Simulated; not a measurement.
# Cu2Mo4O8, PBE: a self-consistent calculation at fixed positions

Program: an electronic-structure code (development build), plane waves with its own PAW datasets. The cell is a known structure type with other elements put in, then strained and with its atoms displaced. It was generated, and needn't be a real material.

## Input

Lengths are in Å, energies in eV and positions fractional. Keys for the starting density, mixing and convergence are left out.

```yaml
crystal:
  lattice:
    - [-3.192364, 3.096822, 4.086578]
    - [3.168412, -3.332962, 4.250963]
    - [2.983605, 3.124202, -4.269519]
  atoms:
    - { symbol: Cu, position: [0.130168, 0.878566, 0.25265] }
    - { symbol: Cu, position: [0.879851, 0.122505, 0.750825] }
    - { symbol: Mo, position: [0.993094, 0.502076, 0.497951] }
    - { symbol: Mo, position: [0.51137, 0.501595, 0.505651] }
    - { symbol: Mo, position: [0.50008, 0.506278, 0.006992] }
    - { symbol: Mo, position: [0.502947, 0.005581, 0.997248] }
    - { symbol: O, position: [0.715591, 0.251301, 0.46745] }
    - { symbol: O, position: [0.251927, 0.28354, 0.535796] }
    - { symbol: O, position: [0.277577, 0.249769, 0.031547] }
    - { symbol: O, position: [0.255309, 0.71731, 0.977229] }
    - { symbol: O, position: [0.285495, 0.753577, 0.532921] }
    - { symbol: O, position: [0.750481, 0.293418, 0.037115] }
    - { symbol: O, position: [0.715199, 0.744639, 0.964235] }
    - { symbol: O, position: [0.75619, 0.716682, 0.464778] }
kpoints:
  mp_grid: { grid: [4, 4, 4], shift: [0.0, 0.5, 0.5] }
magnetization:
  spin_polarized: false
scf:
  occupations: { method: fermi_dirac }
  lower_state_search: "off"
hamiltonian:
  pseudopotentials: { kind: paw }
  xc: pbe
basis:
  ecutwfc: 420
```

## Result

- Free energy: -37610.5061 eV per cell, -2686.4647 eV per atom (its zero depends on the PAW datasets)
- Energy extrapolated to zero smearing: -37610.3111 eV per cell
- Valence electrons: 142
- k-points at the start of the run: 32
- Spin: not polarised

Electrons near each atom are the smooth valence density's integral over a sphere (radii in Å: Cu 1.40, Mo 1.40, O 0.95). The spheres may overlap, only waves up to 11 Å⁻¹ are summed, and the values aren't ionic charges.

| Atom | Electrons |
|---|---|
| Cu 1 | 18.70 |
| Cu 2 | 18.70 |
| Mo 3 | 13.18 |
| Mo 4 | 13.14 |
| Mo 5 | 13.17 |
| Mo 6 | 13.14 |
| O 7 | 5.78 |
| O 8 | 5.75 |
| O 9 | 5.76 |
| O 10 | 5.75 |
| O 11 | 5.76 |
| O 12 | 5.78 |
| O 13 | 5.78 |
| O 14 | 5.81 |

Long-wave Fourier components of the smooth valence density, as its integral over the cell times exp(-iG·r), in electrons:

| h k l | d, Å | Re | Im |
|---|---|---|---|
| 0 1 -1 | 5.119 | 1.74 | -0.84 |
| 1 0 -1 | 4.963 | -2.18 | -1.32 |
| 0 1 0 | 4.922 | -2.08 | 0.27 |
| 1 0 0 | 4.841 | -2.00 | 0.64 |
| 1 -1 0 | 4.520 | 0.65 | -1.51 |
| 0 0 1 | 4.223 | -0.17 | -0.34 |
| 1 1 -1 | 4.163 | 0.48 | 0.97 |
| 0 2 -1 | 3.118 | -29.4 | -1.17 |
| 1 -1 1 | 3.101 | -30.9 | 2.94 |
| 1 -1 -1 | 3.071 | 31.1 | 0.44 |
| 1 1 -2 | 3.035 | -29.0 | 1.57 |
| 2 0 -1 | 3.009 | 29.0 | -2.19 |
| 1 1 0 | 2.900 | 28.6 | -2.47 |
| 1 -2 1 | 2.735 | -30.3 | -1.32 |

This state isn't known to be the ground state.
